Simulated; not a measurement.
# Se4Sn4, r2SCANh: a self-consistent calculation at fixed positions

Program: an electronic-structure code (development build), plane waves with its own PAW datasets. The cell is strained, with displaced atoms. It was generated, and needn't be a real material.

## Input

Lengths are in Å, energies in eV and positions fractional. Keys for the starting density, mixing and convergence are left out.

```yaml
crystal:
  lattice:
    - [10.746037, 0.021678, 0.176061]
    - [0.007954, 4.219625, -0.010084]
    - [0.068759, -0.010734, 4.319142]
  atoms:
    - { symbol: Se, position: [0.360842, 0.240247, 0.010491] }
    - { symbol: Se, position: [0.144009, 0.757269, 0.509046] }
    - { symbol: Se, position: [0.85885, 0.245936, 0.504407] }
    - { symbol: Se, position: [0.651194, 0.742912, 0.974121] }
    - { symbol: Sn, position: [0.122134, 0.264951, 0.08743] }
    - { symbol: Sn, position: [0.377579, 0.74717, 0.572769] }
    - { symbol: Sn, position: [0.622528, 0.275913, 0.436018] }
    - { symbol: Sn, position: [0.872636, 0.739717, 0.899033] }
kpoints:
  mp_grid: { grid: [1, 3, 3], shift: [0, 0, 0] }
magnetization:
  spin_polarized: false
scf:
  occupations: { method: fermi_dirac }
hamiltonian:
  pseudopotentials: { kind: paw }
  xc: r2scanh
basis:
  ecutwfc: 500
```

## Result

The hybrid ran on the mesh above. Its free energy and density were then corrected to a 2×4×4 mesh, by adding the change that an r2SCAN run showed between the two meshes.

- Free energy: -46068.1985 eV per cell, -5758.5248 eV per atom (its zero depends on the PAW datasets)
- Valence electrons: 120
- k-points at the start of the run: 5
- Spin: not polarised

Electrons near each atom are the smooth valence density's integral over a sphere (radii in Å: Se 1.40, Sn 1.40). The spheres may overlap, only waves up to 11 Å⁻¹ are summed, and the values aren't ionic charges.

| Atom | Electrons |
|---|---|
| Se 1 | 15.13 |
| Se 2 | 15.15 |
| Se 3 | 15.17 |
| Se 4 | 15.21 |
| Sn 5 | 12.13 |
| Sn 6 | 12.15 |
| Sn 7 | 12.11 |
| Sn 8 | 12.27 |

Long-wave Fourier components of the smooth valence density, as its integral over the cell times exp(-iG·r), in electrons:

| h k l | d, Å | Re | Im |
|---|---|---|---|
| 1 0 0 | 10.742 | 0.15 | 0.85 |
| 2 0 0 | 5.371 | -12.1 | 0.67 |
| 0 0 1 | 4.317 | -1.74 | 3.61 |
| 0 1 0 | 4.220 | -2.31 | 0.19 |
| 1 0 1 | 4.051 | -10.6 | 0.35 |
| 1 0 -1 | 3.962 | -2.46 | 0.30 |
| 1 1 0 | 3.933 | 0.07 | -1.78 |
| 1 -1 0 | 3.922 | 1.04 | -2.32 |
| 3 0 0 | 3.581 | -0.22 | -2.56 |
| 2 0 1 | 3.419 | -15.6 | -0.76 |
| 2 1 0 | 3.325 | 9.85 | -0.16 |
| 2 0 -1 | 3.313 | 13.0 | 1.25 |
| 2 -1 0 | 3.312 | -10.3 | 5.10 |
| 0 1 -1 | 3.025 | 18.2 | -0.78 |

This state isn't known to be the ground state.
